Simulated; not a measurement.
# Ca4Si6Hg2, PBE: a self-consistent calculation at fixed positions

Program: an electronic-structure code (development build), plane waves with its own PAW datasets. The cell is a known structure type with other elements put in, then strained and with its atoms displaced. It was generated, and needn't be a real material.

## Input

Lengths are in Å, energies in eV and positions fractional. Keys for the starting density, mixing and convergence are left out.

```yaml
crystal:
  lattice:
    - [-4.243885, 7.289616, 0.016351]
    - [4.228694, 0.001046, 4.392429]
    - [4.215309, 7.273105, 0.014613]
  atoms:
    - { symbol: Ca, position: [0.226579, 0.458127, 0.78663] }
    - { symbol: Ca, position: [0.764949, 0.532877, 0.256971] }
    - { symbol: Ca, position: [0.208532, 0.480513, 0.282714] }
    - { symbol: Ca, position: [0.719752, 0.487003, 0.764697] }
    - { symbol: Si, position: [0.821502, 0.948972, 0.355414] }
    - { symbol: Si, position: [0.138668, 0.993172, 0.658977] }
    - { symbol: Si, position: [0.673806, 0.020788, 0.187783] }
    - { symbol: Si, position: [0.313294, 0.977982, 0.869737] }
    - { symbol: Si, position: [0.139232, 0.964376, 0.173846] }
    - { symbol: Si, position: [0.812328, 0.97697, 0.869446] }
    - { symbol: Hg, position: [0.659043, 0.93434, 0.681892] }
    - { symbol: Hg, position: [0.372835, 0.017928, 0.317819] }
kpoints:
  mp_grid: { grid: [3, 4, 3], shift: [0.5, 0.0, 0.0] }
magnetization:
  spin_polarized: false
scf:
  occupations: { method: fermi_dirac }
  lower_state_search: "off"
hamiltonian:
  pseudopotentials: { kind: paw }
  xc: pbe
basis:
  ecutwfc: 420
```

## Result

- Free energy: -38711.6191 eV per cell, -3225.9683 eV per atom (its zero depends on the PAW datasets)
- Energy extrapolated to zero smearing: -38711.5420 eV per cell
- Valence electrons: 104
- k-points at the start of the run: 19
- Spin: not polarised

Electrons near each atom are the smooth valence density's integral over a sphere (radii in Å: Ca 1.40, Si 1.40, Hg 1.40). The spheres may overlap, only waves up to 11 Å⁻¹ are summed, and the values aren't ionic charges.

| Atom | Electrons |
|---|---|
| Ca 1 | 8.43 |
| Ca 2 | 8.48 |
| Ca 3 | 8.43 |
| Ca 4 | 8.48 |
| Si 5 | 3.69 |
| Si 6 | 3.29 |
| Si 7 | 3.68 |
| Si 8 | 3.37 |
| Si 9 | 3.59 |
| Si 10 | 3.36 |
| Hg 11 | 18.89 |
| Hg 12 | 18.92 |

Long-wave Fourier components of the smooth valence density, as its integral over the cell times exp(-iG·r), in electrons:

| h k l | d, Å | Re | Im |
|---|---|---|---|
| 1 0 1 | 7.281 | -13.4 | -1.98 |
| 1 0 0 | 5.634 | -15.3 | 3.06 |
| 0 1 1 | 5.621 | -15.6 | -4.16 |
| 1 -1 0 | 5.620 | -8.27 | 2.90 |
| 0 0 1 | 5.611 | -10.7 | -0.89 |
| 0 1 0 | 4.393 | 14.7 | 4.34 |
| 1 -1 -1 | 4.230 | 26.3 | -10.1 |
| 2 0 1 | 3.808 | 26.4 | -5.44 |
| 1 1 2 | 3.797 | 26.4 | -1.25 |
| 2 -1 1 | 3.796 | 24.8 | -9.70 |
| 1 0 2 | 3.787 | 27.4 | -4.09 |
| 1 1 1 | 3.769 | -3.04 | 2.95 |
| 1 -1 1 | 3.755 | -17.9 | 6.18 |
| 2 -1 0 | 3.663 | 7.85 | 9.02 |

This state isn't known to be the ground state.
